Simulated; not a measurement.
# P2K4Be, BLYP: a self-consistent calculation at fixed positions

Program: an electronic-structure code (development build), plane waves with its own PAW datasets. The cell is strained, with displaced atoms. It was generated, and needn't be a real material.

## Input

Lengths are in Å, energies in eV and positions fractional. Keys for the starting density, mixing and convergence are left out.

```yaml
crystal:
  lattice:
    - [5.870392, -0.063141, 0.097752]
    - [-2.989877, 4.808324, -0.133248]
    - [0.183, -3.330555, 8.693242]
  atoms:
    - { symbol: P, position: [0.055524, 0.133582, 0.228637] }
    - { symbol: P, position: [0.933556, 0.83242, 0.750725] }
    - { symbol: K, position: [0.390553, 0.774589, 0.152506] }
    - { symbol: K, position: [0.643998, 0.23736, 0.879105] }
    - { symbol: K, position: [0.210188, 0.410501, 0.611192] }
    - { symbol: K, position: [0.806299, 0.609103, 0.370939] }
    - { symbol: Be, position: [0.022456, 0.03189, 0.006322] }
kpoints:
  mp_grid: { grid: [4, 4, 2], shift: [0.0, 0.0, 0.0] }
magnetization:
  spin_polarized: false
scf:
  occupations: { method: fermi_dirac }
  lower_state_search: "off"
hamiltonian:
  pseudopotentials: { kind: paw }
  xc: blyp
total_charge: 2
basis:
  ecutwfc: 420
```

## Result

- Free energy: -7795.9382 eV per cell, -1113.7055 eV per atom (its zero depends on the PAW datasets)
- Energy extrapolated to zero smearing: -7795.8232 eV per cell
- Valence electrons: 46
- k-points at the start of the run: 20
- Spin: not polarised

Electrons near each atom are the smooth valence density's integral over a sphere (radii in Å: P 1.39, K 1.40, Be 1.31). The spheres may overlap, only waves up to 11 Å⁻¹ are summed, and the values aren't ionic charges.

| Atom | Electrons |
|---|---|
| P 1 | 4.30 |
| P 2 | 4.09 |
| K 3 | 7.79 |
| K 4 | 7.78 |
| K 5 | 7.78 |
| K 6 | 7.79 |
| Be 7 | 1.93 |

Long-wave Fourier components of the smooth valence density, as its integral over the cell times exp(-iG·r), in electrons:

| h k l | d, Å | Re | Im |
|---|---|---|---|
| 0 0 1 | 8.630 | 1.08 | -1.77 |
| 1 -1 0 | 4.911 | 0.80 | 0.47 |
| 1 0 0 | 4.873 | 2.39 | 0.88 |
| 1 -1 1 | 4.778 | -7.33 | -0.72 |
| 0 1 -1 | 4.723 | 0.53 | -0.76 |
| 1 0 -1 | 4.609 | -6.35 | 1.10 |
| 0 1 0 | 4.430 | -4.23 | 0.74 |
| 0 0 2 | 4.315 | -6.29 | -0.48 |
| 1 0 1 | 3.952 | -7.51 | 2.16 |
| 0 1 -2 | 3.906 | -7.42 | -3.09 |
| 1 -1 -1 | 3.893 | -8.59 | -0.07 |
| 1 -1 2 | 3.701 | 16.5 | -1.18 |
| 1 0 -2 | 3.560 | 17.0 | -0.58 |
| 0 1 1 | 3.452 | 17.8 | -2.15 |

This state isn't known to be the ground state.
